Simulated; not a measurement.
# B8Sr4, r2SCAN: a self-consistent calculation at fixed positions

Program: an electronic-structure code (development build), plane waves with its own PAW datasets. The cell is a known structure type with other elements put in, then strained and with its atoms displaced. It was generated, and needn't be a real material.

## Input

Lengths are in Å, energies in eV and positions fractional. Keys for the starting density, mixing and convergence are left out.

```yaml
crystal:
  lattice:
    - [6.067249, 0.049437, 0.012041]
    - [0.049437, 5.974514, -0.162963]
    - [0.012041, -0.162963, 5.955119]
  atoms:
    - { symbol: B, position: [0.092273, 0.069894, 0.083181] }
    - { symbol: B, position: [0.161728, 0.800616, 0.302371] }
    - { symbol: B, position: [0.413965, 0.928174, 0.606819] }
    - { symbol: B, position: [0.343124, 0.130018, 0.825354] }
    - { symbol: B, position: [0.604247, 0.396458, 0.909642] }
    - { symbol: B, position: [0.692055, 0.603397, 0.635063] }
    - { symbol: B, position: [0.916982, 0.604205, 0.403507] }
    - { symbol: B, position: [0.853684, 0.336157, 0.184293] }
    - { symbol: Sr, position: [0.407624, 0.384032, 0.373563] }
    - { symbol: Sr, position: [0.890015, 0.119188, 0.619125] }
    - { symbol: Sr, position: [0.117234, 0.615879, 0.900791] }
    - { symbol: Sr, position: [0.631144, 0.841723, 0.119228] }
kpoints:
  mp_grid: { grid: [3, 3, 3], shift: [0.5, 0.0, 0.5] }
magnetization:
  spin_polarized: false
scf:
  occupations: { method: methfessel_paxton, width: 0.1524 }
  lower_state_search: "off"
hamiltonian:
  pseudopotentials: { kind: paw }
  xc: r2scan
basis:
  ecutwfc: 500
```

## Result

- Free energy: -15464.9269 eV per cell, -1288.7439 eV per atom (its zero depends on the PAW datasets)
- Energy extrapolated to zero smearing: -15464.9252 eV per cell
- Valence electrons: 64
- k-points at the start of the run: 14
- Spin: not polarised

Electrons near each atom are the smooth valence density's integral over a sphere (radii in Å: B 1.15, Sr 1.40). The spheres may overlap, only waves up to 11 Å⁻¹ are summed, and the values aren't ionic charges.

| Atom | Electrons |
|---|---|
| B 1 | 2.33 |
| B 2 | 2.42 |
| B 3 | 2.42 |
| B 4 | 2.51 |
| B 5 | 2.32 |
| B 6 | 2.42 |
| B 7 | 2.55 |
| B 8 | 2.37 |
| Sr 9 | 8.10 |
| Sr 10 | 8.07 |
| Sr 11 | 8.12 |
| Sr 12 | 8.08 |

Long-wave Fourier components of the smooth valence density, as its integral over the cell times exp(-iG·r), in electrons:

| h k l | d, Å | Re | Im |
|---|---|---|---|
| 1 0 0 | 6.067 | 0.63 | 1.40 |
| 0 1 0 | 5.967 | -1.93 | 1.22 |
| 0 0 1 | 5.948 | 0.85 | -1.39 |
| 0 1 -1 | 4.333 | -2.45 | 5.24 |
| 1 1 0 | 4.290 | 1.31 | 4.24 |
| 1 0 1 | 4.257 | 1.30 | 3.99 |
| 1 0 -1 | 4.237 | 0.62 | -6.82 |
| 1 -1 0 | 4.219 | 0.92 | 2.92 |
| 0 1 1 | 4.102 | 1.90 | 9.27 |
| 1 1 -1 | 3.540 | -6.76 | -2.71 |
| 1 -1 1 | 3.512 | -4.73 | -3.96 |
| 1 1 1 | 3.421 | -4.73 | 2.91 |
| 1 -1 -1 | 3.375 | -5.47 | 5.32 |
| 2 0 0 | 3.033 | 2.56 | -0.09 |

This state isn't known to be the ground state.
